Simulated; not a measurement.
# N2Ag2O6, PBE: a self-consistent calculation at fixed positions

Program: an electronic-structure code (development build), plane waves with its own PAW datasets. The cell is strained, with displaced atoms. It was generated, and needn't be a real material.

## Input

Lengths are in Å, energies in eV and positions fractional. Keys for the starting density, mixing and convergence are left out.

```yaml
crystal:
  lattice:
    - [2.499425, 4.378286, 0.04037]
    - [-2.602621, 4.437867, -0.031523]
    - [-2.49122, 1.504616, 5.454646]
  atoms:
    - { symbol: "N", position: [0.228031, 0.550231, 0.676267] }
    - { symbol: "N", position: [0.724781, 0.542567, 0.176598] }
    - { symbol: Ag, position: [0.000332, 0.00224, 0.998827] }
    - { symbol: Ag, position: [0.492518, 0.998874, 0.505363] }
    - { symbol: O, position: [0.498392, 0.472213, 0.659865] }
    - { symbol: O, position: [0.025869, 0.824746, 0.662282] }
    - { symbol: O, position: [0.143335, 0.363277, 0.656856] }
    - { symbol: O, position: [0.527516, 0.477401, 0.160177] }
    - { symbol: O, position: [0.640134, 0.841904, 0.158765] }
    - { symbol: O, position: [0.997773, 0.353642, 0.161132] }
kpoints:
  mp_grid: { grid: [4, 5, 4], shift: [0.5, 0.0, 0.5] }
magnetization:
  spin_polarized: false
scf:
  occupations: { method: fermi_dirac }
  lower_state_search: "off"
hamiltonian:
  pseudopotentials: { kind: paw }
  xc: pbe
basis:
  ecutwfc: 420
```

## Result

- Free energy: -19340.9445 eV per cell, -1934.0945 eV per atom (its zero depends on the PAW datasets)
- Energy extrapolated to zero smearing: -19340.9445 eV per cell
- Valence electrons: 84
- k-points at the start of the run: 40
- Spin: not polarised

Electrons near each atom are the smooth valence density's integral over a sphere (radii in Å: N 1.02, Ag 1.40, O 0.95). The spheres may overlap, only waves up to 11 Å⁻¹ are summed, and the values aren't ionic charges.

| Atom | Electrons |
|---|---|
| N 1 | 6.85 |
| N 2 | 6.62 |
| Ag 3 | 17.83 |
| Ag 4 | 17.82 |
| O 5 | 6.02 |
| O 6 | 6.02 |
| O 7 | 5.94 |
| O 8 | 6.05 |
| O 9 | 5.81 |
| O 10 | 5.95 |

Long-wave Fourier components of the smooth valence density, as its integral over the cell times exp(-iG·r), in electrons:

| h k l | d, Å | Re | Im |
|---|---|---|---|
| 0 0 1 | 5.487 | -0.03 | 0.66 |
| 0 1 1 | 4.279 | 0.02 | -0.22 |
| 1 1 0 | 4.255 | 0.14 | -0.68 |
| 1 0 0 | 4.250 | -0.11 | -0.75 |
| 0 1 0 | 3.960 | 11.6 | 1.21 |
| 1 1 1 | 3.889 | 11.4 | -2.25 |
| 1 0 -1 | 3.820 | 11.3 | 3.20 |
| 1 0 1 | 3.035 | 34.6 | 12.7 |
| 1 1 -1 | 3.004 | 34.9 | -11.4 |
| 0 1 2 | 2.990 | 33.5 | 11.7 |
| 0 0 2 | 2.744 | 9.88 | -27.5 |
| 0 1 -1 | 2.679 | 0.81 | -0.42 |
| 1 1 2 | 2.641 | -0.05 | -0.04 |
| 1 0 -2 | 2.598 | 0.08 | -1.68 |

This state isn't known to be the ground state.
